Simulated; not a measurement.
# S8Cu4Cd2Ge2, PBE: a self-consistent calculation at fixed positions

Program: an electronic-structure code (development build), plane waves with its own PAW datasets. The cell is a slab in vacuum. It was generated, and needn't be a real material.

## Input

Lengths are in Å, energies in eV and positions fractional. Keys for the starting density, mixing and convergence are left out.

```yaml
crystal:
  lattice:
    - [6.787039, 0.0, 0.0]
    - [-0.02555, 6.515858, 0.0]
    - [0.0, 0.0, 23.19817817]
  atoms:
    - { symbol: S, position: [0.339392, 0.354749, 0.53494941] }
    - { symbol: S, position: [0.624614, 0.881142, 0.56015576] }
    - { symbol: S, position: [0.334687, 0.368315, 0.37900193] }
    - { symbol: S, position: [0.656786, 0.852276, 0.36640808] }
    - { symbol: S, position: [0.181355, 0.856131, 0.46043195] }
    - { symbol: S, position: [0.830281, 0.344383, 0.63243847] }
    - { symbol: Cu, position: [0.330357, 0.020013, 0.54212378], spin: 1.0 }
    - { symbol: Cu, position: [0.622073, 0.517427, 0.5409598], spin: 1.0 }
    - { symbol: Cu, position: [0.295926, 0.013485, 0.37334252], spin: 1.0 }
    - { symbol: Cu, position: [0.669751, 0.503558, 0.36724946], spin: 1.0 }
    - { symbol: S, position: [0.843505, 0.387018, 0.46213739] }
    - { symbol: S, position: [0.162304, 0.881911, 0.63132475] }
    - { symbol: Cd, position: [0.871919, 0.001033, 0.46155378] }
    - { symbol: Cd, position: [0.170021, 0.506566, 0.62747697] }
    - { symbol: Ge, position: [0.186664, 0.503916, 0.45126925] }
    - { symbol: Ge, position: [0.838033, 0.009811, 0.63359192] }
kpoints:
  mp_grid: { grid: [3, 3, 1], shift: [0.0, 0.5, 0.0] }
magnetization:
  spin_polarized: true
scf:
  occupations: { method: fermi_dirac }
hamiltonian:
  pseudopotentials: { kind: paw }
  xc: pbe
efield:
  axis: 3
  dipole_correction: true
basis:
  ecutwfc: 420
```

## Result

- Free energy: -58817.1152 eV per cell, -3676.0697 eV per atom (its zero depends on the PAW datasets)
- Energy extrapolated to zero smearing: -58816.9880 eV per cell
- Valence electrons: 192
- k-points at the start of the run: 5
- Spin: collinear
- Total spin moment of the cell: about 0.3 μB

Electrons near each atom are the smooth valence density's integral over a sphere (radii in Å: S 1.32, Cu 1.40, Cd 1.40, Ge 1.40). The spheres may overlap, only waves up to 11 Å⁻¹ are summed, and the values aren't ionic charges. The spin moments are the program's own, from other spheres that don't overlap.

| Atom | Electrons | Spin moment, μB |
|---|---|---|
| S 1 | 5.47 | 0.00 |
| S 2 | 5.32 | 0.00 |
| S 3 | 5.39 | 0.01 |
| S 4 | 5.14 | 0.09 |
| S 5 | 5.46 | 0.01 |
| S 6 | 5.31 | 0.00 |
| Cu 7 | 18.67 | 0.00 |
| Cu 8 | 18.45 | 0.00 |
| Cu 9 | 18.22 | 0.03 |
| Cu 10 | 18.23 | 0.08 |
| S 11 | 5.25 | 0.01 |
| S 12 | 5.28 | 0.00 |
| Cd 13 | 18.72 | 0.00 |
| Cd 14 | 18.65 | 0.00 |
| Ge 15 | 13.07 | 0.00 |
| Ge 16 | 12.93 | 0.00 |

Long-wave Fourier components of the smooth valence density, as its integral over the cell times exp(-iG·r), in electrons:

| h k l | d, Å | Re | Im |
|---|---|---|---|
| 0 0 1 | 23.198 | -157 | -1.27 |
| 0 0 2 | 11.599 | 74.1 | 1.55 |
| 0 0 3 | 7.733 | 6.39 | 0.15 |
| 1 0 0 | 6.787 | -3.95 | -9.33 |
| 0 1 0 | 6.516 | 0.49 | -1.44 |
| 1 0 1 | 6.514 | 7.00 | 23.9 |
| 1 0 -1 | 6.514 | 1.44 | -7.56 |
| 0 1 1 | 6.273 | -1.39 | -0.49 |
| 0 1 -1 | 6.273 | -2.07 | 3.24 |
| 1 0 2 | 5.858 | -8.12 | -18.5 |
| 1 0 -2 | 5.858 | -0.97 | 9.16 |
| 0 0 4 | 5.800 | -42.7 | -4.00 |
| 0 1 2 | 5.681 | 4.57 | 2.51 |
| 0 1 -2 | 5.681 | 4.70 | -4.78 |

This state isn't known to be the ground state.
